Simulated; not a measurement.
# Sb2Te4Sn, a composed functional: a self-consistent calculation at fixed positions

Program: an electronic-structure code (development build), plane waves with its own PAW datasets. The cell is a crystal's, with a point defect. It was generated, and needn't be a real material.

## Input

Lengths are in Å, energies in eV and positions fractional. Keys for the starting density, mixing and convergence are left out.

```yaml
crystal:
  lattice:
    - [4.449678, 0.012428, -0.00148]
    - [-2.214076, 3.733481, -0.030822]
    - [-2.226025, 1.122812, 14.164864]
  atoms:
    - { symbol: Sb, position: [0.464063, 0.592113, 0.296174] }
    - { symbol: Te, position: [0.567895, 0.416507, 0.703035] }
    - { symbol: Sb, position: [0.143049, 0.861057, 0.434547] }
    - { symbol: Te, position: [0.849435, 0.147169, 0.569987] }
    - { symbol: Sn, position: [0.006854, 0.999961, 0.003388] }
    - { symbol: Te, position: [0.281686, 0.718333, 0.855294] }
    - { symbol: Te, position: [0.703896, 0.257381, 0.149086] }
kpoints:
  mp_grid: { grid: [5, 5, 2], shift: [0.5, 0.5, 0.0] }
magnetization:
  spin_polarized: false
scf:
  occupations: { method: fermi_dirac }
  lower_state_search: "off"
hamiltonian:
  pseudopotentials: { kind: paw }
  xc: { exchange: r2scan, correlation: pbe }
basis:
  ecutwfc: 500
```

## Result

- Free energy: -47012.3424 eV per cell, -6716.0489 eV per atom (its zero depends on the PAW datasets)
- Energy extrapolated to zero smearing: -47012.2951 eV per cell
- Valence electrons: 108
- k-points at the start of the run: 26
- Spin: not polarised

Electrons near each atom are the smooth valence density's integral over a sphere (radii in Å: Sb 1.40, Te 1.40, Sn 1.40). The spheres may overlap, only waves up to 11 Å⁻¹ are summed, and the values aren't ionic charges.

| Atom | Electrons |
|---|---|
| Sb 1 | 12.84 |
| Te 2 | 13.88 |
| Sb 3 | 12.92 |
| Te 4 | 13.92 |
| Sn 5 | 11.92 |
| Te 6 | 13.96 |
| Te 7 | 14.00 |

Long-wave Fourier components of the smooth valence density, as its integral over the cell times exp(-iG·r), in electrons:

| h k l | d, Å | Re | Im |
|---|---|---|---|
| 0 0 1 | 14.173 | -3.75 | 1.16 |
| 0 0 2 | 7.087 | -0.25 | -2.08 |
| 0 0 3 | 4.724 | -1.04 | 0.91 |
| 1 0 0 | 3.815 | -3.06 | 2.43 |
| 1 -1 -1 | 3.796 | -2.88 | 1.45 |
| 1 0 -1 | 3.779 | -3.16 | -2.94 |
| 1 -1 0 | 3.760 | -2.91 | -0.94 |
| 0 1 0 | 3.730 | 1.92 | -0.92 |
| 0 1 1 | 3.672 | 1.12 | -1.39 |
| 1 0 1 | 3.596 | 3.68 | -1.23 |
| 1 -1 -2 | 3.581 | 1.44 | -0.39 |
| 0 1 -1 | 3.546 | 0.84 | 2.83 |
| 0 0 4 | 3.543 | -3.90 | 0.47 |
| 1 0 -2 | 3.507 | -1.02 | -2.78 |

This state isn't known to be the ground state.
